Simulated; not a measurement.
# Sb6Cu4Cs2, r2SCAN: a self-consistent calculation at fixed positions

Program: an electronic-structure code (development build), plane waves with its own PAW datasets. The cell is a known structure type with other elements put in, then strained and with its atoms displaced. It was generated, and needn't be a real material.

## Input

Lengths are in Å, energies in eV and positions fractional. Keys for the starting density, mixing and convergence are left out.

```yaml
crystal:
  lattice:
    - [4.707199, 6.013704, -0.029084]
    - [4.725328, -6.028186, -0.055078]
    - [0.049752, -0.012275, -5.572499]
  atoms:
    - { symbol: Sb, position: [0.604351, 0.804496, 0.752815] }
    - { symbol: Sb, position: [0.366343, 0.185675, 0.230557] }
    - { symbol: Sb, position: [0.795602, 0.615915, 0.234536] }
    - { symbol: Sb, position: [0.186451, 0.386319, 0.748748] }
    - { symbol: Cu, position: [0.853637, 0.843816, 0.987602] }
    - { symbol: Cu, position: [0.152998, 0.165196, 0.491433] }
    - { symbol: Cu, position: [0.155549, 0.136891, 0.985988] }
    - { symbol: Cu, position: [0.831477, 0.817601, 0.498207] }
    - { symbol: Cs, position: [0.677751, 0.323615, 0.743149] }
    - { symbol: Cs, position: [0.2997, 0.694108, 0.25476] }
    - { symbol: Sb, position: [0.134788, 0.88078, 0.768937] }
    - { symbol: Sb, position: [0.893062, 0.120975, 0.23419] }
kpoints:
  mp_grid: { grid: [3, 3, 3], shift: [0.5, 0.5, 0.5] }
magnetization:
  spin_polarized: false
scf:
  occupations: { method: cold, width: 0.2667 }
  lower_state_search: "off"
hamiltonian:
  pseudopotentials: { kind: paw }
  xc: r2scan
basis:
  ecutwfc: 500
```

## Result

- Free energy: -76885.3521 eV per cell, -6407.1127 eV per atom (its zero depends on the PAW datasets)
- Energy extrapolated to zero smearing: -76885.3377 eV per cell
- Valence electrons: 184
- k-points at the start of the run: 14
- Spin: not polarised

Electrons near each atom are the smooth valence density's integral over a sphere (radii in Å: Sb 1.40, Cu 1.40, Cs 1.40). The spheres may overlap, only waves up to 11 Å⁻¹ are summed, and the values aren't ionic charges.

| Atom | Electrons |
|---|---|
| Sb 1 | 13.33 |
| Sb 2 | 13.60 |
| Sb 3 | 13.54 |
| Sb 4 | 13.35 |
| Cu 5 | 19.36 |
| Cu 6 | 19.40 |
| Cu 7 | 19.67 |
| Cu 8 | 19.27 |
| Cs 9 | 6.73 |
| Cs 10 | 6.73 |
| Sb 11 | 13.29 |
| Sb 12 | 13.25 |

Long-wave Fourier components of the smooth valence density, as its integral over the cell times exp(-iG·r), in electrons:

| h k l | d, Å | Re | Im |
|---|---|---|---|
| 0 1 0 | 7.436 | 41.9 | 2.90 |
| 1 0 0 | 7.414 | 43.6 | -3.06 |
| 1 -1 0 | 6.021 | 81.3 | -3.45 |
| 0 0 1 | 5.572 | 5.04 | 1.89 |
| 1 1 0 | 4.716 | -34.0 | -7.69 |
| 0 1 1 | 4.495 | -6.24 | 0.17 |
| 1 0 1 | 4.479 | 14.5 | -2.90 |
| 1 0 -1 | 4.430 | -8.92 | -0.22 |
| 0 1 -1 | 4.423 | 19.4 | 0.39 |
| 1 -1 -1 | 4.098 | 13.3 | -3.17 |
| 1 -1 1 | 4.081 | -10.7 | -6.74 |
| 0 2 0 | 3.718 | -43.7 | -3.36 |
| 2 0 0 | 3.707 | -43.3 | -3.30 |
| 1 -2 0 | 3.697 | 28.5 | -1.93 |

This state isn't known to be the ground state.
